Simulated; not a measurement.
# Cs2InAgCl6C, r2SCAN: a self-consistent calculation at fixed positions

Program: an electronic-structure code (development build), plane waves with its own PAW datasets. The cell is a crystal's, with a point defect. It was generated, and needn't be a real material.

## Input

Lengths are in Å, energies in eV and positions fractional. Keys for the starting density, mixing and convergence are left out.

```yaml
crystal:
  lattice:
    - [-0.066115, 5.353677, 5.268794]
    - [5.306238, -0.124702, 5.327381]
    - [5.229074, 5.3351, -0.047538]
  atoms:
    - { symbol: Cs, position: [0.236989, 0.241531, 0.245705] }
    - { symbol: Cs, position: [0.751471, 0.760719, 0.742387] }
    - { symbol: In, position: [0.991488, 0.00434, 0.007001] }
    - { symbol: Ag, position: [0.507199, 0.499694, 0.489461] }
    - { symbol: Cl, position: [0.766768, 0.244533, 0.242805] }
    - { symbol: Cl, position: [0.238197, 0.768232, 0.231016] }
    - { symbol: Cl, position: [0.243621, 0.767826, 0.756802] }
    - { symbol: Cl, position: [0.75583, 0.250856, 0.749852] }
    - { symbol: Cl, position: [0.235303, 0.24097, 0.762735] }
    - { symbol: Cl, position: [0.760357, 0.763361, 0.235951] }
    - { symbol: C, position: [0.987573, 0.014365, 0.270443] }
kpoints:
  mp_grid: { grid: [3, 3, 3], shift: [0.0, 0.0, 0.5] }
magnetization:
  spin_polarized: false
scf:
  occupations: { method: fermi_dirac }
  lower_state_search: "off"
hamiltonian:
  pseudopotentials: { kind: paw }
  xc: r2scan
total_charge: -1
basis:
  ecutwfc: 500
```

## Result

- Free energy: -31341.2980 eV per cell, -2849.2089 eV per atom (its zero depends on the PAW datasets)
- Energy extrapolated to zero smearing: -31341.2324 eV per cell
- Valence electrons: 97
- k-points at the start of the run: 14
- Spin: not polarised

Electrons near each atom are the smooth valence density's integral over a sphere (radii in Å: Cs 1.40, In 1.40, Ag 1.40, Cl 1.28, C 1.06). The spheres may overlap, only waves up to 11 Å⁻¹ are summed, and the values aren't ionic charges.

| Atom | Electrons |
|---|---|
| Cs 1 | 6.70 |
| Cs 2 | 6.70 |
| In 3 | 11.75 |
| Ag 4 | 17.90 |
| Cl 5 | 6.58 |
| Cl 6 | 6.42 |
| Cl 7 | 6.24 |
| Cl 8 | 6.24 |
| Cl 9 | 6.26 |
| Cl 10 | 6.28 |
| C 11 | 4.00 |

Long-wave Fourier components of the smooth valence density, as its integral over the cell times exp(-iG·r), in electrons:

| h k l | d, Å | Re | Im |
|---|---|---|---|
| 0 1 0 | 6.268 | 0.74 | -0.67 |
| 1 0 0 | 6.178 | 0.63 | 1.57 |
| 0 0 1 | 6.149 | -4.38 | -5.13 |
| 1 1 1 | 6.078 | -5.77 | -4.26 |
| 1 0 1 | 5.404 | 26.1 | -4.94 |
| 1 1 0 | 5.321 | 29.8 | -2.11 |
| 0 1 1 | 5.299 | 25.5 | -2.98 |
| 1 -1 0 | 3.835 | 26.4 | 0.36 |
| 0 1 -1 | 3.830 | 22.9 | 2.62 |
| 1 2 1 | 3.758 | 22.1 | -1.61 |
| 2 1 1 | 3.755 | 22.4 | -3.43 |
| 1 0 -1 | 3.752 | 22.1 | 1.86 |
| 1 1 2 | 3.734 | 20.0 | 2.40 |
| 1 -1 1 | 3.292 | -5.46 | -2.92 |

This state isn't known to be the ground state.
